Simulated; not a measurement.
# Mg4Ni4Zn4, PBE: a self-consistent calculation at fixed positions

Program: an electronic-structure code (development build), plane waves with its own PAW datasets. The cell is a known structure type with other elements put in, then strained and with its atoms displaced. It was generated, and needn't be a real material.

## Input

Lengths are in Å, energies in eV and positions fractional. Keys for the starting density, mixing and convergence are left out.

```yaml
crystal:
  lattice:
    - [6.131407, 0.002696, -0.014914]
    - [0.001695, 4.0612, 0.042998]
    - [-0.015994, 0.073316, 6.930384]
  atoms:
    - { symbol: Mg, position: [0.950053, 0.247276, 0.709214] }
    - { symbol: Mg, position: [0.479216, 0.781969, 0.155883] }
    - { symbol: Mg, position: [0.496161, 0.27645, 0.794972] }
    - { symbol: Mg, position: [0.954034, 0.6931, 0.300478] }
    - { symbol: Ni, position: [0.362822, 0.208881, 0.440521] }
    - { symbol: Ni, position: [0.158956, 0.77117, 0.965311] }
    - { symbol: Ni, position: [0.825155, 0.274461, 0.064921] }
    - { symbol: Ni, position: [0.672958, 0.750387, 0.525918] }
    - { symbol: Zn, position: [0.250337, 0.197644, 0.125508] }
    - { symbol: Zn, position: [0.28608, 0.705881, 0.588633] }
    - { symbol: Zn, position: [0.689224, 0.237622, 0.377437] }
    - { symbol: Zn, position: [0.805252, 0.803998, 0.889805] }
kpoints:
  mp_grid: { grid: [3, 5, 3], shift: [0.0, 0.0, 0.0] }
magnetization:
  spin_polarized: false
scf:
  occupations: { method: fermi_dirac }
  lower_state_search: "off"
hamiltonian:
  pseudopotentials: { kind: paw }
  xc: pbe
basis:
  ecutwfc: 420
```

## Result

- Free energy: -44328.8911 eV per cell, -3694.0743 eV per atom (its zero depends on the PAW datasets)
- Energy extrapolated to zero smearing: -44328.7995 eV per cell
- Valence electrons: 160
- k-points at the start of the run: 23
- Spin: not polarised

Electrons near each atom are the smooth valence density's integral over a sphere (radii in Å: Mg 1.40, Ni 1.38, Zn 1.40). The spheres may overlap, only waves up to 11 Å⁻¹ are summed, and the values aren't ionic charges.

| Atom | Electrons |
|---|---|
| Mg 1 | 9.10 |
| Mg 2 | 9.36 |
| Mg 3 | 9.10 |
| Mg 4 | 9.24 |
| Ni 5 | 18.05 |
| Ni 6 | 17.87 |
| Ni 7 | 17.78 |
| Ni 8 | 17.84 |
| Zn 9 | 11.79 |
| Zn 10 | 11.50 |
| Zn 11 | 12.09 |
| Zn 12 | 11.74 |

Long-wave Fourier components of the smooth valence density, as its integral over the cell times exp(-iG·r), in electrons:

| h k l | d, Å | Re | Im |
|---|---|---|---|
| 0 0 1 | 6.929 | 1.08 | -7.84 |
| 1 0 0 | 6.131 | -5.57 | 5.74 |
| 1 0 -1 | 4.603 | 28.4 | -7.12 |
| 1 0 1 | 4.581 | 27.1 | 1.18 |
| 0 1 0 | 4.061 | 5.76 | -0.36 |
| 0 1 1 | 3.536 | -7.83 | -0.83 |
| 0 1 -1 | 3.471 | 15.1 | 2.83 |
| 0 0 2 | 3.465 | 31.6 | -0.61 |
| 1 1 0 | 3.387 | -1.00 | 3.35 |
| 1 -1 0 | 3.384 | -6.47 | -11.9 |
| 2 0 0 | 3.066 | -26.8 | 14.7 |
| 1 -1 -1 | 3.065 | -8.93 | -7.13 |
| 1 1 1 | 3.061 | 18.3 | 5.35 |
| 1 1 -1 | 3.025 | 28.3 | -13.2 |

This state isn't known to be the ground state.
